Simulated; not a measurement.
# Dy2Co4, a composed functional: a self-consistent calculation at fixed positions

Program: an electronic-structure code (development build), plane waves with its own PAW datasets. The cell is a known structure type with other elements put in, then strained and with its atoms displaced. It was generated, and needn't be a real material.

## Input

Lengths are in Å, energies in eV and positions fractional. Keys for the starting density, mixing and convergence are left out.

```yaml
crystal:
  lattice:
    - [-0.008294, 3.488982, 3.556653]
    - [3.569923, -0.054521, 3.602881]
    - [3.501873, 3.46716, 0.013528]
  atoms:
    - { symbol: Dy, position: [0.995412, 0.016415, 0.998188] }
    - { symbol: Dy, position: [0.228168, 0.250698, 0.24585] }
    - { symbol: Co, position: [0.623941, 0.606492, 0.631876] }
    - { symbol: Co, position: [0.113463, 0.622121, 0.635673] }
    - { symbol: Co, position: [0.619539, 0.627777, 0.130096] }
    - { symbol: Co, position: [0.629669, 0.128534, 0.628555] }
kpoints:
  mp_grid: { grid: [5, 4, 5], shift: [0.5, 0.5, 0.0] }
magnetization:
  spin_polarized: false
scf:
  occupations: { method: fermi_dirac }
  lower_state_search: "off"
hamiltonian:
  pseudopotentials: { kind: paw }
  xc: { exchange: rpbe, correlation: none }
basis:
  ecutwfc: 420
```

## Result

- Free energy: -41402.3819 eV per cell, -6900.3970 eV per atom (its zero depends on the PAW datasets)
- Energy extrapolated to zero smearing: -41401.6467 eV per cell
- Valence electrons: 108
- k-points at the start of the run: 50
- Spin: not polarised

Electrons near each atom are the smooth valence density's integral over a sphere (radii in Å: Dy 1.40, Co 1.39). The spheres may overlap, only waves up to 11 Å⁻¹ are summed, and the values aren't ionic charges.

| Atom | Electrons |
|---|---|
| Dy 1 | 18.07 |
| Dy 2 | 18.10 |
| Co 3 | 16.86 |
| Co 4 | 16.87 |
| Co 5 | 16.88 |
| Co 6 | 16.88 |

Long-wave Fourier components of the smooth valence density, as its integral over the cell times exp(-iG·r), in electrons:

| h k l | d, Å | Re | Im |
|---|---|---|---|
| 0 1 0 | 4.152 | -6.56 | 1.97 |
| 1 0 0 | 4.081 | -2.38 | 6.29 |
| 1 1 1 | 4.066 | -8.99 | -4.75 |
| 0 0 1 | 4.046 | -3.63 | 6.25 |
| 1 1 0 | 3.572 | 1.46 | -2.91 |
| 0 1 1 | 3.539 | 1.56 | -1.58 |
| 1 0 1 | 3.505 | -1.13 | -1.70 |
| 1 2 1 | 2.535 | 22.0 | -1.16 |
| 1 -1 0 | 2.518 | 21.6 | 1.80 |
| 0 1 -1 | 2.513 | 21.6 | 1.02 |
| 1 0 -1 | 2.494 | 21.8 | -0.45 |
| 2 1 1 | 2.491 | 21.2 | -0.22 |
| 1 1 2 | 2.464 | 21.2 | -0.03 |
| 1 2 0 | 2.168 | 22.0 | 22.4 |

This state isn't known to be the ground state.
